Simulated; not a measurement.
# O9P3KAu, PBE: a self-consistent calculation at fixed positions

Program: an electronic-structure code (development build), plane waves with its own PAW datasets. The cell is a known structure type with other elements put in, then strained and with its atoms displaced. It was generated, and needn't be a real material.

## Input

Lengths are in Å, energies in eV and positions fractional. Keys for the starting density, mixing and convergence are left out.

```yaml
crystal:
  lattice:
    - [5.027829, 2.932106, 2.296827]
    - [-5.035958, 2.906633, 2.346398]
    - [-0.026124, -5.844003, 2.32821]
  atoms:
    - { symbol: O, position: [0.640104, 0.90375, 0.943686] }
    - { symbol: O, position: [0.946709, 0.639473, 0.901406] }
    - { symbol: O, position: [0.900922, 0.940352, 0.6402] }
    - { symbol: P, position: [0.476037, 0.026385, 0.894858] }
    - { symbol: P, position: [0.899894, 0.480279, 0.034336] }
    - { symbol: P, position: [0.031909, 0.896998, 0.47852] }
    - { symbol: O, position: [0.278503, 0.871002, 0.623959] }
    - { symbol: O, position: [0.625057, 0.276533, 0.866848] }
    - { symbol: O, position: [0.869682, 0.620145, 0.272478] }
    - { symbol: K, position: [0.493273, 0.491863, 0.4938] }
    - { symbol: O, position: [0.367977, 0.100009, 0.067402] }
    - { symbol: O, position: [0.065052, 0.364626, 0.097234] }
    - { symbol: O, position: [0.096978, 0.067312, 0.360613] }
    - { symbol: Au, position: [0.000124, 0.000965, 0.006368] }
kpoints:
  mp_grid: { grid: [4, 4, 4], shift: [0.5, 0.0, 0.0] }
magnetization:
  spin_polarized: false
scf:
  occupations: { method: methfessel_paxton, width: 0.0116 }
  lower_state_search: "off"
hamiltonian:
  pseudopotentials: { kind: paw }
  xc: pbe
basis:
  ecutwfc: 420
```

## Result

- Free energy: -22060.8325 eV per cell, -1575.7737 eV per atom (its zero depends on the PAW datasets)
- Energy extrapolated to zero smearing: -22060.8324 eV per cell
- Valence electrons: 97
- k-points at the start of the run: 32
- Spin: not polarised

Electrons near each atom are the smooth valence density's integral over a sphere (radii in Å: O 0.95, P 1.39, K 1.40, Au 1.40). The spheres may overlap, only waves up to 11 Å⁻¹ are summed, and the values aren't ionic charges.

| Atom | Electrons |
|---|---|
| O 1 | 6.00 |
| O 2 | 5.95 |
| O 3 | 5.93 |
| P 4 | 9.82 |
| P 5 | 9.92 |
| P 6 | 9.43 |
| O 7 | 6.05 |
| O 8 | 5.99 |
| O 9 | 6.02 |
| K 10 | 7.83 |
| O 11 | 5.97 |
| O 12 | 6.01 |
| O 13 | 5.97 |
| Au 14 | 18.40 |

Long-wave Fourier components of the smooth valence density, as its integral over the cell times exp(-iG·r), in electrons:

| h k l | d, Å | Re | Im |
|---|---|---|---|
| 0 1 0 | 5.463 | 22.5 | 2.62 |
| 0 0 1 | 5.459 | 22.8 | 2.18 |
| 1 0 0 | 5.427 | 22.6 | 2.86 |
| 1 0 -1 | 5.064 | 18.1 | 18.0 |
| 0 1 -1 | 5.042 | 18.0 | -16.6 |
| 1 -1 0 | 5.032 | 17.3 | -17.1 |
| 1 -1 -1 | 3.720 | -6.35 | 7.15 |
| 1 1 -1 | 3.707 | -6.01 | -5.92 |
| 1 -1 1 | 3.680 | -6.26 | -6.83 |
| 0 1 1 | 3.248 | 5.65 | -1.15 |
| 1 1 0 | 3.237 | 5.60 | -0.67 |
| 1 0 1 | 3.227 | 6.04 | -1.42 |
| 1 0 -2 | 2.999 | 13.9 | 0.71 |
| 1 -2 0 | 2.987 | 12.2 | 1.62 |

This state isn't known to be the ground state.
